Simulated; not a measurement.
# F6VHf, PBE: a self-consistent calculation at fixed positions

Program: an electronic-structure code (development build), plane waves with its own PAW datasets. The cell is strained, with displaced atoms. It was generated, and needn't be a real material.

## Input

Lengths are in Å, energies in eV and positions fractional. Keys for the starting density, mixing and convergence are left out.

```yaml
crystal:
  lattice:
    - [0.000245, 3.999289, 3.966736]
    - [3.987443, -0.016668, 3.983649]
    - [3.996825, 4.025583, -0.026049]
  atoms:
    - { symbol: F, position: [0.274994, 0.229549, 0.770911] }
    - { symbol: F, position: [0.708384, 0.764239, 0.252544] }
    - { symbol: F, position: [0.780352, 0.28111, 0.206566] }
    - { symbol: F, position: [0.259584, 0.74227, 0.718581] }
    - { symbol: F, position: [0.252902, 0.730546, 0.239931] }
    - { symbol: F, position: [0.762102, 0.241982, 0.752657] }
    - { symbol: V, position: [0.526439, 0.510277, 0.48422] }
    - { symbol: Hf, position: [0.040645, 0.990243, 0.960318] }
kpoints:
  mp_grid: { grid: [4, 4, 4], shift: [0.5, 0.5, 0.0] }
magnetization:
  spin_polarized: false
scf:
  occupations: { method: fermi_dirac }
  lower_state_search: "off"
hamiltonian:
  pseudopotentials: { kind: paw }
  xc: pbe
basis:
  ecutwfc: 420
```

## Result

- Free energy: -23491.0579 eV per cell, -2936.3822 eV per atom (its zero depends on the PAW datasets)
- Energy extrapolated to zero smearing: -23490.8951 eV per cell
- Valence electrons: 81
- k-points at the start of the run: 32
- Spin: not polarised

Electrons near each atom are the smooth valence density's integral over a sphere (radii in Å: F 0.96, V 1.40, Hf 1.40). The spheres may overlap, only waves up to 11 Å⁻¹ are summed, and the values aren't ionic charges.

| Atom | Electrons |
|---|---|
| F 1 | 6.79 |
| F 2 | 6.79 |
| F 3 | 6.73 |
| F 4 | 6.82 |
| F 5 | 6.76 |
| F 6 | 6.78 |
| V 7 | 13.07 |
| Hf 8 | 24.55 |

Long-wave Fourier components of the smooth valence density, as its integral over the cell times exp(-iG·r), in electrons:

| h k l | d, Å | Re | Im |
|---|---|---|---|
| 0 0 1 | 4.643 | 12.0 | 4.17 |
| 0 1 0 | 4.628 | 10.2 | 2.01 |
| 1 1 1 | 4.603 | 8.27 | 2.46 |
| 1 0 0 | 4.602 | 8.81 | -3.81 |
| 1 0 1 | 4.021 | 41.6 | 0.62 |
| 0 1 1 | 3.992 | 41.1 | 5.13 |
| 1 1 0 | 3.988 | 41.0 | -8.90 |
| 0 1 -1 | 2.847 | 13.3 | -9.34 |
| 1 1 2 | 2.836 | 13.6 | 0.23 |
| 1 -1 0 | 2.829 | 12.8 | -3.73 |
| 1 0 -1 | 2.825 | 12.6 | -8.56 |
| 1 2 1 | 2.818 | 13.9 | 2.11 |
| 2 1 1 | 2.816 | 13.8 | -7.29 |
| 1 0 2 | 2.430 | 9.37 | 3.14 |

This state isn't known to be the ground state.
